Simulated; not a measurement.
# La2Ni2Mg4, a composed functional: a self-consistent calculation at fixed positions

Program: an electronic-structure code (development build), plane waves with its own PAW datasets. The cell matches entry 1532041 of the Crystallography Open Database, at 0.992 times its volume per atom.

## Input

Lengths are in Å, energies in eV and positions fractional. Keys for the starting density, mixing and convergence are left out.

```yaml
crystal:
  lattice:
    - [4.215769, 0.0, 0.0]
    - [2.107884, -5.138298, 0.0]
    - [0.0, 0.0, -8.338576]
  atoms:
    - { symbol: La, position: [0.44029, 0.11942, 0.75] }
    - { symbol: La, position: [0.55971, 0.88058, 0.25] }
    - { symbol: Ni, position: [0.72661, 0.54678, 0.75] }
    - { symbol: Ni, position: [0.27339, 0.45322, 0.25] }
    - { symbol: Mg, position: [0.1543, 0.6914, 0.9448] }
    - { symbol: Mg, position: [0.8457, 0.3086, 0.4448] }
    - { symbol: Mg, position: [0.8457, 0.3086, 0.0552] }
    - { symbol: Mg, position: [0.1543, 0.6914, 0.5552] }
kpoints:
  mp_grid: { grid: [3, 2, 1], shift: [0, 0, 0] }
magnetization:
  spin_polarized: false
scf:
  occupations: { method: fermi_dirac }
hamiltonian:
  pseudopotentials: { kind: paw }
  xc: { preset: r2scan0, exx: 0.341 }
basis:
  ecutwfc: 500
```

## Result

The hybrid ran on the mesh above. Its free energy and density were then corrected to a 5×4×2 mesh, by adding the change that an r2SCAN run showed between the two meshes.

- Free energy: -31917.8141 eV per cell, -3989.7268 eV per atom (its zero depends on the PAW datasets)
- Valence electrons: 98
- k-points at the start of the run: 4
- Spin: not polarised

Electrons near each atom are the smooth valence density's integral over a sphere (radii in Å: La 1.40, Ni 1.38, Mg 1.40). The spheres may overlap, only waves up to 11 Å⁻¹ are summed, and the values aren't ionic charges.

| Atom | Electrons |
|---|---|
| La 1 | 8.13 |
| La 2 | 8.13 |
| Ni 3 | 17.62 |
| Ni 4 | 17.62 |
| Mg 5 | 8.98 |
| Mg 6 | 8.98 |
| Mg 7 | 8.98 |
| Mg 8 | 8.98 |

Long-wave Fourier components of the smooth valence density, as its integral over the cell times exp(-iG·r), in electrons:

| h k l | d, Å | Re | Im |
|---|---|---|---|
| 0 1 0 | 5.138 | -33.0 | 0.00 |
| 0 1 1 | 4.375 | -10.8 | 0.00 |
| 0 1 -1 | 4.375 | 10.8 | 0.00 |
| 0 0 2 | 4.169 | -18.5 | 0.00 |
| 1 1 0 | 3.900 | 2.91 | 0.00 |
| 1 0 0 | 3.900 | 2.93 | 0.00 |
| 1 1 1 | 3.533 | 17.0 | 0.00 |
| 1 1 -1 | 3.533 | -17.0 | 0.00 |
| 1 0 1 | 3.533 | -17.0 | 0.00 |
| 1 0 -1 | 3.533 | 17.0 | 0.00 |
| 0 1 2 | 3.238 | 12.7 | 0.00 |
| 0 1 -2 | 3.238 | 12.7 | 0.00 |
| 1 1 2 | 2.848 | 22.6 | 0.00 |
| 1 1 -2 | 2.848 | 22.6 | 0.00 |

This state isn't known to be the ground state.
